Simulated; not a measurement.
# TbO3, r2SCAN: a self-consistent calculation at fixed positions

Program: an electronic-structure code (development build), plane waves with its own PAW datasets. The cell is a known structure type with other elements put in, at an estimated volume. It was generated, and needn't be a real material.

## Input

Lengths are in Å, energies in eV and positions fractional. Keys for the starting density, mixing and convergence are left out.

```yaml
crystal:
  lattice:
    - [3.659768, 0.0, 0.0]
    - [0.0, 3.659768, 0.0]
    - [0.0, 0.0, 3.659768]
  atoms:
    - { symbol: Tb, position: [0.0, 0.0, 0.0] }
    - { symbol: O, position: [0.0, 0.5, 0.5] }
    - { symbol: O, position: [0.5, 0.0, 0.5] }
    - { symbol: O, position: [0.5, 0.5, 0.0] }
kpoints:
  mp_grid: { grid: [5, 5, 5], shift: [0.5, 0.5, 0.5] }
magnetization:
  spin_polarized: false
scf:
  occupations: { method: fermi_dirac }
  lower_state_search: standard
hamiltonian:
  pseudopotentials: { kind: paw }
  xc: r2scan
basis:
  ecutwfc: 500
```

## Result

- Free energy: -11654.3175 eV per cell, -2913.5794 eV per atom (its zero depends on the PAW datasets)
- Energy extrapolated to zero smearing: -11654.2443 eV per cell
- Valence electrons: 37
- k-points at the start of the run: 63 (the crystal's symmetry wasn't imposed)
- Spin: not polarised

Electrons near each atom are the smooth valence density's integral over a sphere (radii in Å: Tb 1.40, O 0.95). The spheres may overlap, only waves up to 11 Å⁻¹ are summed, and the values aren't ionic charges.

| Atom | Electrons |
|---|---|
| Tb 1 | 16.55 |
| O 2 | 5.38 |
| O 3 | 5.38 |
| O 4 | 5.38 |

Long-wave Fourier components of the smooth valence density, as its integral over the cell times exp(-iG·r), in electrons:

| h k l | d, Å | Re | Im |
|---|---|---|---|
| 0 0 1 | 3.660 | 8.25 | 0.00 |
| 0 1 0 | 3.660 | 8.25 | 0.00 |
| 1 0 0 | 3.660 | 8.25 | 0.00 |
| 0 1 1 | 2.588 | 6.20 | 0.00 |
| 0 1 -1 | 2.588 | 6.20 | 0.00 |
| 1 0 1 | 2.588 | 6.20 | 0.00 |
| 1 0 -1 | 2.588 | 6.20 | 0.00 |
| 1 1 0 | 2.588 | 6.20 | 0.00 |
| 1 -1 0 | 2.588 | 6.20 | 0.00 |
| 1 1 1 | 2.113 | 17.7 | 0.00 |
| 1 1 -1 | 2.113 | 17.7 | 0.00 |
| 1 -1 1 | 2.113 | 17.7 | 0.00 |
| 1 -1 -1 | 2.113 | 17.7 | 0.00 |
| 0 0 2 | 1.830 | 14.4 | 0.00 |

This state isn't known to be the ground state.
